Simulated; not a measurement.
# Se6FeZrSn, PBE: a self-consistent calculation at fixed positions

Program: an electronic-structure code (development build), plane waves with its own PAW datasets. The cell is a stack of two films. It was generated, and needn't be a real material.

## Input

Lengths are in Å, energies in eV and positions fractional. Keys for the starting density, mixing and convergence are left out.

```yaml
crystal:
  lattice:
    - [3.898026, 0.01001, -0.022157]
    - [0.016507, 6.271983, 0.031382]
    - [-0.061439, 0.052768, 10.439342]
  atoms:
    - { symbol: Se, position: [0.578863, 0.149744, 0.403976] }
    - { symbol: Se, position: [0.615016, 0.451315, 0.159016] }
    - { symbol: Fe, position: [0.536511, 0.809178, 0.296187] }
    - { symbol: Se, position: [0.999261, 0.643602, 0.43678] }
    - { symbol: Se, position: [0.964471, 0.006512, 0.144572] }
    - { symbol: Zr, position: [0.03748, 0.29948, 0.274942] }
    - { symbol: Sn, position: [0.460828, 0.677097, 0.872496] }
    - { symbol: Se, position: [0.39477, 0.949872, 0.709053] }
    - { symbol: Se, position: [0.825629, 0.455173, 0.756424] }
kpoints:
  mp_grid: { grid: [5, 3, 2], shift: [0.0, 0.5, 0.5] }
magnetization:
  spin_polarized: false
scf:
  occupations: { method: fermi_dirac }
  lower_state_search: "off"
hamiltonian:
  pseudopotentials: { kind: paw }
  xc: pbe
basis:
  ecutwfc: 420
```

## Result

- Free energy: -47502.2527 eV per cell, -5278.0281 eV per atom (its zero depends on the PAW datasets)
- Energy extrapolated to zero smearing: -47502.0733 eV per cell
- Valence electrons: 138
- k-points at the start of the run: 15
- Spin: not polarised

Electrons near each atom are the smooth valence density's integral over a sphere (radii in Å: Se 1.40, Fe 1.40, Zr 1.40, Sn 1.40). The spheres may overlap, only waves up to 11 Å⁻¹ are summed, and the values aren't ionic charges.

| Atom | Electrons |
|---|---|
| Se 1 | 15.17 |
| Se 2 | 15.30 |
| Fe 3 | 15.31 |
| Se 4 | 14.83 |
| Se 5 | 15.13 |
| Zr 6 | 10.61 |
| Sn 7 | 12.31 |
| Se 8 | 14.80 |
| Se 9 | 14.92 |

Long-wave Fourier components of the smooth valence density, as its integral over the cell times exp(-iG·r), in electrons:

| h k l | d, Å | Re | Im |
|---|---|---|---|
| 0 0 1 | 10.438 | -9.40 | -25.8 |
| 0 1 0 | 6.272 | -2.88 | 10.1 |
| 0 1 1 | 5.400 | -15.8 | -7.48 |
| 0 1 -1 | 5.352 | 3.96 | 7.35 |
| 0 0 2 | 5.219 | -41.2 | 12.8 |
| 0 1 2 | 4.032 | -13.3 | -7.56 |
| 0 1 -2 | 3.992 | 11.6 | 11.0 |
| 1 0 0 | 3.898 | -14.4 | 19.4 |
| 1 0 -1 | 3.666 | -12.7 | 7.16 |
| 1 0 1 | 3.638 | 10.1 | -4.41 |
| 0 0 3 | 3.479 | -11.6 | -29.1 |
| 1 1 0 | 3.318 | 0.12 | -25.3 |
| 1 -1 0 | 3.303 | -19.5 | -6.23 |
| 1 1 -1 | 3.167 | 10.3 | -8.93 |

This state isn't known to be the ground state.
